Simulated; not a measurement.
# Ca2Cu2Cl8, PBE: a self-consistent calculation at fixed positions

Program: an electronic-structure code (development build), plane waves with its own PAW datasets. The cell is a known structure type with other elements put in, at an estimated volume. It was generated, and needn't be a real material.

## Input

Lengths are in Å, energies in eV and positions fractional. Keys for the starting density, mixing and convergence are left out.

```yaml
crystal:
  lattice:
    - [0.0, 6.59922026, 0.0]
    - [6.59922026, 0.0, 0.0]
    - [3.29961013, 3.29961013, -7.21908176]
  atoms:
    - { symbol: Ca, position: [0.875, 0.625, 0.75] }
    - { symbol: Ca, position: [0.125, 0.375, 0.25] }
    - { symbol: Cu, position: [0.375, 0.125, 0.75], spin: 1.0 }
    - { symbol: Cu, position: [0.625, 0.875, 0.25], spin: 1.0 }
    - { symbol: Cl, position: [0.2158, 0.3579, 0.5822] }
    - { symbol: Cl, position: [0.8579, 0.202, 0.0822] }
    - { symbol: Cl, position: [0.702, 0.0599, 0.5822] }
    - { symbol: Cl, position: [0.5599, 0.7158, 0.0822] }
    - { symbol: Cl, position: [0.7842, 0.6421, 0.4178] }
    - { symbol: Cl, position: [0.1421, 0.798, 0.9178] }
    - { symbol: Cl, position: [0.298, 0.9401, 0.4178] }
    - { symbol: Cl, position: [0.4401, 0.2842, 0.9178] }
kpoints:
  mp_grid: { grid: [3, 3, 3], shift: [0.0, 0.0, 0.5] }
magnetization:
  spin_polarized: true
scf:
  occupations: { method: methfessel_paxton, width: 0.1382 }
hamiltonian:
  pseudopotentials: { kind: paw }
  xc: pbe
basis:
  ecutwfc: 420
```

## Result

- Free energy: -25535.4574 eV per cell, -2127.9548 eV per atom (its zero depends on the PAW datasets)
- Energy extrapolated to zero smearing: -25535.4531 eV per cell
- Valence electrons: 114
- k-points at the start of the run: 14 (the crystal's symmetry wasn't imposed)
- Spin: collinear
- Total spin moment of the cell: about 2.0 μB

Electrons near each atom are the smooth valence density's integral over a sphere (radii in Å: Ca 1.40, Cu 1.40, Cl 1.28). The spheres may overlap, only waves up to 11 Å⁻¹ are summed, and the values aren't ionic charges. The spin moments are the program's own, from other spheres that don't overlap.

| Atom | Electrons | Spin moment, μB |
|---|---|---|
| Ca 1 | 8.18 | 0.00 |
| Ca 2 | 8.18 | 0.00 |
| Cu 3 | 18.64 | 0.52 |
| Cu 4 | 18.64 | 0.52 |
| Cl 5 | 6.22 | 0.08 |
| Cl 6 | 6.22 | 0.08 |
| Cl 7 | 6.22 | 0.08 |
| Cl 8 | 6.22 | 0.08 |
| Cl 9 | 6.22 | 0.08 |
| Cl 10 | 6.22 | 0.08 |
| Cl 11 | 6.22 | 0.08 |
| Cl 12 | 6.22 | 0.08 |

Long-wave Fourier components of the smooth valence density, as its integral over the cell times exp(-iG·r), in electrons:

| h k l | d, Å | Re | Im |
|---|---|---|---|
| 0 1 0 | 6.002 | 17.9 | 0.00 |
| 0 1 1 | 6.002 | 17.9 | 0.00 |
| 1 0 0 | 6.002 | -17.9 | 0.00 |
| 1 0 1 | 6.002 | 17.9 | 0.00 |
| 1 1 0 | 3.919 | -45.4 | 0.00 |
| 1 1 2 | 3.919 | 45.4 | 0.00 |
| 1 -1 1 | 3.919 | 45.4 | 0.00 |
| 1 -1 -1 | 3.919 | -45.4 | 0.00 |
| 0 1 2 | 3.889 | -20.3 | 0.00 |
| 0 1 -1 | 3.889 | -20.3 | 0.00 |
| 1 0 2 | 3.889 | 20.3 | 0.00 |
| 1 0 -1 | 3.889 | -20.3 | 0.00 |
| 0 0 2 | 3.610 | -25.6 | 0.00 |
| 0 2 1 | 3.300 | 21.4 | 0.00 |

This state isn't known to be the ground state.
